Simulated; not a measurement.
# RbCsF8Au2, PBE: a self-consistent calculation at fixed positions

Program: an electronic-structure code (development build), plane waves with its own PAW datasets. The cell is a crystal's, with a point defect. It was generated, and needn't be a real material.

## Input

Lengths are in Å, energies in eV and positions fractional. Keys for the starting density, mixing and convergence are left out.

```yaml
crystal:
  lattice:
    - [0.040743, 6.279478, 0.095404]
    - [6.401186, 0.040743, -0.024447]
    - [3.244402, 3.068643, -5.982051]
  atoms:
    - { symbol: Rb, position: [0.265663, 0.250649, 0.496513] }
    - { symbol: Cs, position: [0.766892, 0.750813, 0.506056] }
    - { symbol: F, position: [0.780156, 0.265855, 0.769627] }
    - { symbol: F, position: [0.328703, 0.49096, 0.750043] }
    - { symbol: F, position: [0.456335, 0.962943, 0.767286] }
    - { symbol: F, position: [0.930674, 0.782215, 0.761759] }
    - { symbol: F, position: [0.739185, 0.538259, 0.229227] }
    - { symbol: F, position: [0.223445, 0.697914, 0.249536] }
    - { symbol: F, position: [0.023192, 0.232585, 0.220965] }
    - { symbol: F, position: [0.562008, 0.059673, 0.231661] }
    - { symbol: Au, position: [0.494135, 0.002079, 0.003044] }
    - { symbol: Au, position: [0.990466, 0.539755, 0.967485] }
kpoints:
  mp_grid: { grid: [3, 3, 3], shift: [0.5, 0.0, 0.0] }
magnetization:
  spin_polarized: false
scf:
  occupations: { method: fermi_dirac }
  lower_state_search: "off"
hamiltonian:
  pseudopotentials: { kind: paw }
  xc: pbe
basis:
  ecutwfc: 420
```

## Result

- Free energy: -41701.0304 eV per cell, -3475.0859 eV per atom (its zero depends on the PAW datasets)
- Energy extrapolated to zero smearing: -41701.0299 eV per cell
- Valence electrons: 112
- k-points at the start of the run: 14
- Spin: not polarised

Electrons near each atom are the smooth valence density's integral over a sphere (radii in Å: Rb 1.40, Cs 1.40, F 0.96, Au 1.40). The spheres may overlap, only waves up to 11 Å⁻¹ are summed, and the values aren't ionic charges.

| Atom | Electrons |
|---|---|
| Rb 1 | 7.46 |
| Cs 2 | 6.74 |
| F 3 | 6.63 |
| F 4 | 6.60 |
| F 5 | 6.65 |
| F 6 | 6.79 |
| F 7 | 6.65 |
| F 8 | 6.61 |
| F 9 | 6.61 |
| F 10 | 6.61 |
| Au 11 | 17.72 |
| Au 12 | 18.04 |

Long-wave Fourier components of the smooth valence density, as its integral over the cell times exp(-iG·r), in electrons:

| h k l | d, Å | Re | Im |
|---|---|---|---|
| 0 0 1 | 6.015 | 23.6 | 3.11 |
| 0 1 1 | 5.670 | -1.79 | 1.39 |
| 1 0 0 | 5.636 | -1.23 | 3.07 |
| 0 1 0 | 5.632 | -0.69 | 3.04 |
| 1 0 1 | 5.497 | -0.63 | 2.88 |
| 1 1 1 | 4.511 | -30.9 | -1.08 |
| 1 -1 0 | 4.453 | -32.0 | -4.39 |
| 1 1 0 | 3.637 | -34.1 | 4.90 |
| 1 -1 -1 | 3.626 | -37.4 | -4.82 |
| 1 1 2 | 3.581 | -39.0 | -2.47 |
| 1 -1 1 | 3.533 | -34.1 | -2.50 |
| 1 0 -1 | 3.427 | 0.55 | 2.91 |
| 0 1 2 | 3.411 | -0.10 | -2.84 |
| 0 1 -1 | 3.386 | 3.98 | 3.60 |

This state isn't known to be the ground state.
